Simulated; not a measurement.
# Cl2O4H4Nd2, r2SCAN: a self-consistent calculation at fixed positions

Program: an electronic-structure code (development build), plane waves with its own PAW datasets. The cell is strained, with displaced atoms. It was generated, and needn't be a real material.

## Input

Lengths are in Å, energies in eV and positions fractional. Keys for the starting density, mixing and convergence are left out.

```yaml
crystal:
  lattice:
    - [6.284301, 0.019191, -0.006722]
    - [0.011972, 3.920219, -0.007778]
    - [-2.722486, -0.020877, 6.364508]
  atoms:
    - { symbol: Cl, position: [0.250872, 0.739636, 0.442742] }
    - { symbol: Cl, position: [0.75895, 0.248785, 0.553641] }
    - { symbol: O, position: [0.572877, 0.750246, 0.164357] }
    - { symbol: O, position: [0.43726, 0.255658, 0.826921] }
    - { symbol: H, position: [0.694092, 0.754407, 0.301577] }
    - { symbol: H, position: [0.31441, 0.247337, 0.7047] }
    - { symbol: Nd, position: [0.311668, 0.257152, 0.130245] }
    - { symbol: Nd, position: [0.694927, 0.736419, 0.883874] }
    - { symbol: O, position: [0.106037, 0.756013, 0.908544] }
    - { symbol: O, position: [0.898894, 0.267628, 0.07681] }
    - { symbol: H, position: [0.139328, 0.759202, 0.778929] }
    - { symbol: H, position: [0.872427, 0.23877, 0.224778] }
kpoints:
  mp_grid: { grid: [3, 5, 3], shift: [0.0, 0.5, 0.0] }
magnetization:
  spin_polarized: false
scf:
  occupations: { method: fermi_dirac }
  lower_state_search: standard
hamiltonian:
  pseudopotentials: { kind: paw }
  xc: r2scan
basis:
  ecutwfc: 500
```

## Result

- Free energy: -19205.4591 eV per cell, -1600.4549 eV per atom (its zero depends on the PAW datasets)
- Energy extrapolated to zero smearing: -19205.0571 eV per cell
- Valence electrons: 70
- k-points at the start of the run: 23
- Spin: not polarised

Electrons near each atom are the smooth valence density's integral over a sphere (radii in Å: Cl 1.28, O 0.95, H 0.66, Nd 1.40). The spheres may overlap, only waves up to 11 Å⁻¹ are summed, and the values aren't ionic charges.

| Atom | Electrons |
|---|---|
| Cl 1 | 6.24 |
| Cl 2 | 6.23 |
| O 3 | 5.91 |
| O 4 | 5.96 |
| H 5 | 1.08 |
| H 6 | 1.27 |
| Nd 7 | 11.34 |
| Nd 8 | 11.39 |
| O 9 | 5.84 |
| O 10 | 5.78 |
| H 11 | 0.97 |
| H 12 | 0.75 |

Long-wave Fourier components of the smooth valence density, as the integral over the cell of the density times exp(-iG·r), in electrons:

| h k l | d, Å | Re | Im |
|---|---|---|---|
| 0 0 1 | 6.362 | 19.9 | -0.20 |
| 1 0 0 | 5.775 | -8.33 | 0.31 |
| 1 0 -1 | 5.486 | 5.18 | 0.31 |
| 0 1 0 | 3.920 | -1.84 | 0.00 |
| 1 0 1 | 3.624 | -6.47 | 1.19 |
| 1 0 -2 | 3.412 | 8.45 | 1.30 |
| 0 1 -1 | 3.343 | 3.00 | 0.40 |
| 0 1 1 | 3.332 | -4.68 | 0.64 |
| 1 1 0 | 3.250 | -3.62 | -0.19 |
| 1 -1 0 | 3.237 | 4.06 | -0.47 |
| 1 1 -1 | 3.200 | -4.85 | -2.16 |
| 0 0 2 | 3.181 | 4.10 | 0.36 |
| 1 -1 -1 | 3.179 | 3.71 | -0.41 |
| 2 0 -1 | 3.135 | 0.06 | -1.22 |

This state isn't known to be the ground state. Spin polarisation was switched off, and a magnetic state may lie much lower.
